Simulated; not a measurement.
# Ba2CoN2, r2SCAN50: a self-consistent calculation at fixed positions

Program: an electronic-structure code (development build), plane waves with its own PAW datasets. The cell is a known structure type with other elements put in, then strained and with its atoms displaced. It was generated, and needn't be a real material.

## Input

Lengths are in Å, energies in eV and positions fractional. Keys for the starting density, mixing and convergence are left out.

```yaml
crystal:
  lattice:
    - [-0.000285, 4.141434, -0.000151]
    - [4.140658, -0.000285, 0.002099]
    - [2.066886, 2.070812, -6.511408]
  atoms:
    - { symbol: Ba, position: [0.402525, 0.372197, 0.281075] }
    - { symbol: Ba, position: [0.651621, 0.669645, 0.694261] }
    - { symbol: Co, position: [0.056786, 0.956711, 0.980172], spin: 3.0 }
    - { symbol: "N", position: [0.086931, 0.132116, 0.726922] }
    - { symbol: "N", position: [0.814834, 0.860676, 0.291343] }
kpoints:
  mp_grid: { grid: [3, 3, 2], shift: [0, 0, 0] }
magnetization:
  spin_polarized: true
scf:
  occupations: { method: fermi_dirac }
hamiltonian:
  pseudopotentials: { kind: paw }
  xc: r2scan50
basis:
  ecutwfc: 500
```

## Result

- Free energy: -17827.3443 eV per cell, -3565.4689 eV per atom (its zero depends on the PAW datasets)
- Energy extrapolated to zero smearing: -17827.3443 eV per cell
- Valence electrons: 47
- k-points at the start of the run: 10
- Spin: collinear
- Total spin moment of the cell: about 3.0 μB

Electrons near each atom are the smooth valence density's integral over a sphere (radii in Å: Ba 1.40, Co 1.39, N 1.02). The spheres may overlap, only waves up to 11 Å⁻¹ are summed, and the values aren't ionic charges. The spin moments are the program's own, from other spheres that don't overlap.

| Atom | Electrons | Spin moment, μB |
|---|---|---|
| Ba 1 | 7.38 | -0.01 |
| Ba 2 | 7.40 | 0.00 |
| Co 3 | 16.83 | 2.41 |
| N 4 | 4.91 | 0.18 |
| N 5 | 4.72 | 0.13 |

Long-wave Fourier components of the smooth valence density, as its integral over the cell times exp(-iG·r), in electrons:

| h k l | d, Å | Re | Im |
|---|---|---|---|
| 0 0 1 | 6.512 | 9.44 | 1.70 |
| 0 1 0 | 3.947 | 13.0 | 4.71 |
| 1 0 1 | 3.947 | 13.6 | -1.47 |
| 1 0 0 | 3.947 | 11.3 | -1.89 |
| 0 1 1 | 3.945 | 11.7 | 5.51 |
| 0 0 2 | 3.256 | -1.46 | 3.06 |
| 0 1 -1 | 2.998 | 12.4 | -0.01 |
| 1 0 2 | 2.997 | 12.8 | -2.59 |
| 1 0 -1 | 2.997 | 11.0 | -9.40 |
| 0 1 2 | 2.995 | 10.7 | 6.93 |
| 1 -1 0 | 2.928 | 23.0 | -5.46 |
| 1 1 1 | 2.928 | 25.2 | 1.00 |
| 1 -1 1 | 2.671 | 6.75 | -5.96 |
| 1 1 0 | 2.671 | 10.0 | -1.08 |

This state isn't known to be the ground state. A hybrid can settle in a wrong state on a partly filled d or f shell, so these values are doubtful.
